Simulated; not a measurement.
# Li2MoFeO6, r2SCAN: a self-consistent calculation at fixed positions

Program: an electronic-structure code (development build), plane waves with its own PAW datasets. The cell is a known structure type with other elements put in, at an estimated volume. It was generated, and needn't be a real material.

## Input

Lengths are in Å, energies in eV and positions fractional. Keys for the starting density, mixing and convergence are left out.

```yaml
crystal:
  lattice:
    - [0.0, 5.000984, 0.0]
    - [5.000984, 0.0, 0.0]
    - [2.500492, 2.500492, -3.548088]
  atoms:
    - { symbol: Li, position: [0.75, 0.25, 0.5] }
    - { symbol: Li, position: [0.25, 0.75, 0.5] }
    - { symbol: Mo, position: [0.5, 0.5, 0.0] }
    - { symbol: Fe, position: [0.0, 0.0, 0.0] }
    - { symbol: O, position: [0.235, 0.235, 0.53] }
    - { symbol: O, position: [0.765, 0.765, 0.47] }
    - { symbol: O, position: [0.248, 0.248, 0.0] }
    - { symbol: O, position: [0.248, 0.752, 0.0] }
    - { symbol: O, position: [0.752, 0.752, 0.0] }
    - { symbol: O, position: [0.752, 0.248, 0.0] }
kpoints:
  mp_grid: { grid: [5, 5, 5], shift: [0.0, 0.0, 0.5] }
magnetization:
  spin_polarized: false
scf:
  occupations: { method: fermi_dirac }
  lower_state_search: "off"
hamiltonian:
  pseudopotentials: { kind: paw }
  xc: r2scan
basis:
  ecutwfc: 500
```

## Result

- Free energy: -13275.0035 eV per cell, -1327.5003 eV per atom (its zero depends on the PAW datasets)
- Energy extrapolated to zero smearing: -13274.9280 eV per cell
- Valence electrons: 72
- k-points at the start of the run: 18
- Spin: not polarised

Electrons near each atom are the smooth valence density's integral over a sphere (radii in Å: Li 1.40, Mo 1.40, Fe 1.40, O 0.95). The spheres may overlap, only waves up to 11 Å⁻¹ are summed, and the values aren't ionic charges.

| Atom | Electrons |
|---|---|
| Li 1 | 2.56 |
| Li 2 | 2.56 |
| Mo 3 | 15.07 |
| Fe 4 | 19.60 |
| O 5 | 5.92 |
| O 6 | 5.92 |
| O 7 | 5.94 |
| O 8 | 5.94 |
| O 9 | 5.94 |
| O 10 | 5.94 |

Long-wave Fourier components of the smooth valence density, as its integral over the cell times exp(-iG·r), in electrons:

| h k l | d, Å | Re | Im |
|---|---|---|---|
| 0 1 0 | 4.088 | 4.51 | 0.00 |
| 0 1 1 | 4.088 | 4.51 | 0.00 |
| 1 0 0 | 4.088 | 4.51 | 0.00 |
| 1 0 1 | 4.088 | 4.51 | 0.00 |
| 0 0 1 | 3.548 | 27.0 | 0.00 |
| 1 1 1 | 3.536 | 26.7 | 0.00 |
| 1 -1 0 | 3.536 | 26.7 | 0.00 |
| 1 1 0 | 2.505 | 11.6 | 0.00 |
| 1 1 2 | 2.505 | 11.6 | 0.00 |
| 1 -1 1 | 2.505 | 11.6 | 0.00 |
| 1 -1 -1 | 2.505 | 11.6 | 0.00 |
| 0 2 1 | 2.501 | 11.5 | 0.00 |
| 2 0 1 | 2.501 | 11.5 | 0.00 |
| 0 1 2 | 2.138 | 2.31 | 0.00 |

This state isn't known to be the ground state.
